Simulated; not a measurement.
# S8GaMo6, r2SCAN: a self-consistent calculation at fixed positions

Program: an electronic-structure code (development build), plane waves with its own PAW datasets. The cell is a known structure type with other elements put in, then strained and with its atoms displaced. It was generated, and needn't be a real material.

## Input

Lengths are in Å, energies in eV and positions fractional. Keys for the starting density, mixing and convergence are left out.

```yaml
crystal:
  lattice:
    - [6.264811, 0.057928, -0.019295]
    - [0.090734, 6.558036, 0.187026]
    - [0.013814, 0.221588, 6.162603]
  atoms:
    - { symbol: S, position: [0.389778, 0.122609, 0.760255] }
    - { symbol: S, position: [0.778918, 0.375115, 0.144886] }
    - { symbol: S, position: [0.14685, 0.740347, 0.363134] }
    - { symbol: S, position: [0.643901, 0.856369, 0.284495] }
    - { symbol: S, position: [0.239909, 0.639574, 0.853481] }
    - { symbol: S, position: [0.87938, 0.257268, 0.6218] }
    - { symbol: S, position: [0.228307, 0.270741, 0.25401] }
    - { symbol: S, position: [0.761577, 0.758845, 0.788333] }
    - { symbol: Ga, position: [0.028007, 0.978383, 0.004485] }
    - { symbol: Mo, position: [0.185263, 0.403095, 0.548015] }
    - { symbol: Mo, position: [0.569447, 0.223476, 0.42023] }
    - { symbol: Mo, position: [0.422853, 0.558811, 0.223582] }
    - { symbol: Mo, position: [0.806106, 0.617717, 0.429371] }
    - { symbol: Mo, position: [0.445849, 0.778576, 0.565591] }
    - { symbol: Mo, position: [0.568683, 0.467637, 0.720134] }
kpoints:
  mp_grid: { grid: [3, 3, 3], shift: [0.5, 0.0, 0.0] }
magnetization:
  spin_polarized: false
scf:
  occupations: { method: fermi_dirac }
  lower_state_search: "off"
hamiltonian:
  pseudopotentials: { kind: paw }
  xc: r2scan
basis:
  ecutwfc: 500
```

## Result

- Free energy: -40847.1174 eV per cell, -2723.1412 eV per atom (its zero depends on the PAW datasets)
- Energy extrapolated to zero smearing: -40847.0234 eV per cell
- Valence electrons: 145
- k-points at the start of the run: 14
- Spin: not polarised

Electrons near each atom are the smooth valence density's integral over a sphere (radii in Å: S 1.32, Ga 1.40, Mo 1.40). The spheres may overlap, only waves up to 11 Å⁻¹ are summed, and the values aren't ionic charges.

| Atom | Electrons |
|---|---|
| S 1 | 5.48 |
| S 2 | 5.52 |
| S 3 | 5.91 |
| S 4 | 6.22 |
| S 5 | 5.60 |
| S 6 | 5.79 |
| S 7 | 5.97 |
| S 8 | 5.58 |
| Ga 9 | 11.66 |
| Mo 10 | 13.49 |
| Mo 11 | 13.17 |
| Mo 12 | 13.22 |
| Mo 13 | 13.57 |
| Mo 14 | 13.59 |
| Mo 15 | 13.33 |

Long-wave Fourier components of the smooth valence density, as its integral over the cell times exp(-iG·r), in electrons:

| h k l | d, Å | Re | Im |
|---|---|---|---|
| 0 1 0 | 6.546 | -27.4 | 5.52 |
| 1 0 0 | 6.263 | -21.4 | -1.14 |
| 0 0 1 | 6.154 | -32.7 | -3.21 |
| 0 1 1 | 4.635 | 20.5 | 3.54 |
| 1 1 0 | 4.579 | 12.3 | -1.36 |
| 1 -1 0 | 4.474 | 16.1 | 1.10 |
| 1 0 -1 | 4.394 | 17.0 | -2.21 |
| 1 0 1 | 4.385 | 19.3 | -4.84 |
| 0 1 -1 | 4.346 | 18.9 | 0.53 |
| 1 1 1 | 3.753 | 26.9 | 0.37 |
| 1 -1 -1 | 3.700 | 13.1 | -4.03 |
| 1 1 -1 | 3.599 | 13.5 | 0.02 |
| 1 -1 1 | 3.543 | 13.4 | -3.75 |
| 0 2 0 | 3.273 | -2.15 | 0.83 |

This state isn't known to be the ground state.
